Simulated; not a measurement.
# K2ZnSe2O6, a composed functional: a self-consistent calculation at fixed positions

Program: an electronic-structure code (development build), plane waves with its own PAW datasets. The cell is a known structure type with other elements put in, then strained and with its atoms displaced. It was generated, and needn't be a real material.

## Input

Lengths are in Å, energies in eV and positions fractional. Keys for the starting density, mixing and convergence are left out.

```yaml
crystal:
  lattice:
    - [5.81158, -0.0956, -0.072641]
    - [-2.988582, 4.984857, 0.122261]
    - [-0.025335, -3.181357, 5.695158]
  atoms:
    - { symbol: K, position: [0.810038, 0.616158, 0.419207] }
    - { symbol: K, position: [0.197396, 0.405729, 0.597018] }
    - { symbol: Zn, position: [0.009247, 0.007977, 0.005286] }
    - { symbol: Se, position: [0.622664, 0.242506, 0.869609] }
    - { symbol: Se, position: [0.378271, 0.752112, 0.130014] }
    - { symbol: O, position: [0.738613, 0.018261, 0.760721] }
    - { symbol: O, position: [0.743009, 0.477513, 0.76208] }
    - { symbol: O, position: [0.282274, 0.009876, 0.761555] }
    - { symbol: O, position: [0.257082, 0.975469, 0.238135] }
    - { symbol: O, position: [0.724244, 0.982146, 0.243641] }
    - { symbol: O, position: [0.253278, 0.516964, 0.239536] }
kpoints:
  mp_grid: { grid: [4, 4, 3], shift: [0.5, 0.0, 0.0] }
magnetization:
  spin_polarized: false
scf:
  occupations: { method: fermi_dirac }
  lower_state_search: "off"
hamiltonian:
  pseudopotentials: { kind: paw }
  xc: { exchange: { b88: 0.46, slater: 0.54 }, correlation: pbe }
basis:
  ecutwfc: 420
```

## Result

- Free energy: -20434.4334 eV per cell, -1857.6758 eV per atom (its zero depends on the PAW datasets)
- Energy extrapolated to zero smearing: -20434.4334 eV per cell
- Valence electrons: 98
- k-points at the start of the run: 24
- Spin: not polarised

Electrons near each atom are the smooth valence density's integral over a sphere (radii in Å: K 1.40, Zn 1.40, Se 1.40, O 0.95). The spheres may overlap, only waves up to 11 Å⁻¹ are summed, and the values aren't ionic charges.

| Atom | Electrons |
|---|---|
| K 1 | 7.87 |
| K 2 | 7.87 |
| Zn 3 | 10.95 |
| Se 4 | 17.55 |
| Se 5 | 17.30 |
| O 6 | 5.72 |
| O 7 | 5.81 |
| O 8 | 5.80 |
| O 9 | 5.69 |
| O 10 | 5.76 |
| O 11 | 5.80 |

Long-wave Fourier components of the smooth valence density, as its integral over the cell times exp(-iG·r), in electrons:

| h k l | d, Å | Re | Im |
|---|---|---|---|
| 0 0 1 | 5.748 | 19.3 | 0.30 |
| 1 -1 0 | 4.926 | -8.87 | 0.54 |
| 1 0 0 | 4.740 | -7.09 | -0.58 |
| 0 1 -1 | 4.698 | -6.98 | -0.62 |
| 0 1 0 | 4.349 | 10.6 | 0.52 |
| 1 -1 1 | 4.299 | 10.4 | -1.09 |
| 1 0 -1 | 4.290 | 10.1 | -0.20 |
| 1 -1 -1 | 3.355 | -20.8 | 1.15 |
| 1 0 1 | 3.241 | -20.9 | -1.47 |
| 0 1 -2 | 3.190 | -20.6 | -0.52 |
| 2 -1 0 | 2.904 | 30.6 | -0.26 |
| 1 -2 1 | 2.902 | 30.6 | -0.38 |
| 0 1 1 | 2.875 | 36.4 | -1.49 |
| 0 0 2 | 2.874 | -14.3 | -0.68 |

This state isn't known to be the ground state.
